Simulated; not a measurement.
# K4I2Br2, r2SCAN: a self-consistent calculation at fixed positions

Program: an electronic-structure code (development build), plane waves with its own PAW datasets. The cell is a known structure type with other elements put in, at an estimated volume. It was generated, and needn't be a real material.

## Input

Lengths are in Å, energies in eV and positions fractional. Keys for the starting density, mixing and convergence are left out.

```yaml
crystal:
  lattice:
    - [7.989502, 0.0, 0.0]
    - [0.0, 4.899682, 0.0]
    - [4.4e-05, 0.0, 8.260925]
  atoms:
    - { symbol: K, position: [0.53302, 0.0, 0.74363] }
    - { symbol: K, position: [0.99824, 0.5, 0.75634] }
    - { symbol: K, position: [0.53302, 0.0, 0.25638] }
    - { symbol: K, position: [0.99824, 0.5, 0.24366] }
    - { symbol: I, position: [0.17386, 0.0, 0.5] }
    - { symbol: I, position: [0.357, 0.5, 0.0] }
    - { symbol: Br, position: [0.68091, 0.5, 0.5] }
    - { symbol: Br, position: [0.85072, 0.0, 0.0] }
kpoints:
  mp_grid: { grid: [3, 4, 2], shift: [0.0, 0.5, 0.0] }
magnetization:
  spin_polarized: false
scf:
  occupations: { method: fermi_dirac }
  lower_state_search: "off"
hamiltonian:
  pseudopotentials: { kind: paw }
  xc: r2scan
basis:
  ecutwfc: 500
```

## Result

- Free energy: -26826.2165 eV per cell, -3353.2771 eV per atom (its zero depends on the PAW datasets)
- Energy extrapolated to zero smearing: -26826.2165 eV per cell
- Valence electrons: 84
- k-points at the start of the run: 8
- Spin: not polarised

Electrons near each atom are the smooth valence density's integral over a sphere (radii in Å: K 1.40, I 1.40, Br 1.40). The spheres may overlap, only waves up to 11 Å⁻¹ are summed, and the values aren't ionic charges.

| Atom | Electrons |
|---|---|
| K 1 | 7.82 |
| K 2 | 7.82 |
| K 3 | 7.82 |
| K 4 | 7.82 |
| I 5 | 15.15 |
| I 6 | 15.15 |
| Br 7 | 6.11 |
| Br 8 | 6.11 |

Long-wave Fourier components of the smooth valence density, as its integral over the cell times exp(-iG·r), in electrons:

| h k l | d, Å | Re | Im |
|---|---|---|---|
| 1 0 0 | 7.989 | -1.14 | -12.0 |
| 1 0 1 | 5.743 | -8.96 | 0.86 |
| 1 0 -1 | 5.743 | -8.96 | 0.86 |
| 0 1 1 | 4.214 | -17.5 | 0.00 |
| 0 1 -1 | 4.214 | -17.5 | 0.00 |
| 1 1 0 | 4.177 | -6.59 | 0.66 |
| 1 -1 0 | 4.177 | -6.59 | 0.66 |
| 0 0 2 | 4.130 | 9.46 | 0.00 |
| 2 0 0 | 3.995 | 9.59 | -1.92 |
| 1 1 1 | 3.727 | 2.63 | 26.8 |
| 1 -1 1 | 3.727 | 2.63 | 26.8 |
| 1 1 -1 | 3.727 | 2.63 | 26.8 |
| 1 -1 -1 | 3.727 | 2.63 | 26.8 |
| 1 0 2 | 3.669 | -1.49 | -15.5 |

This state isn't known to be the ground state.
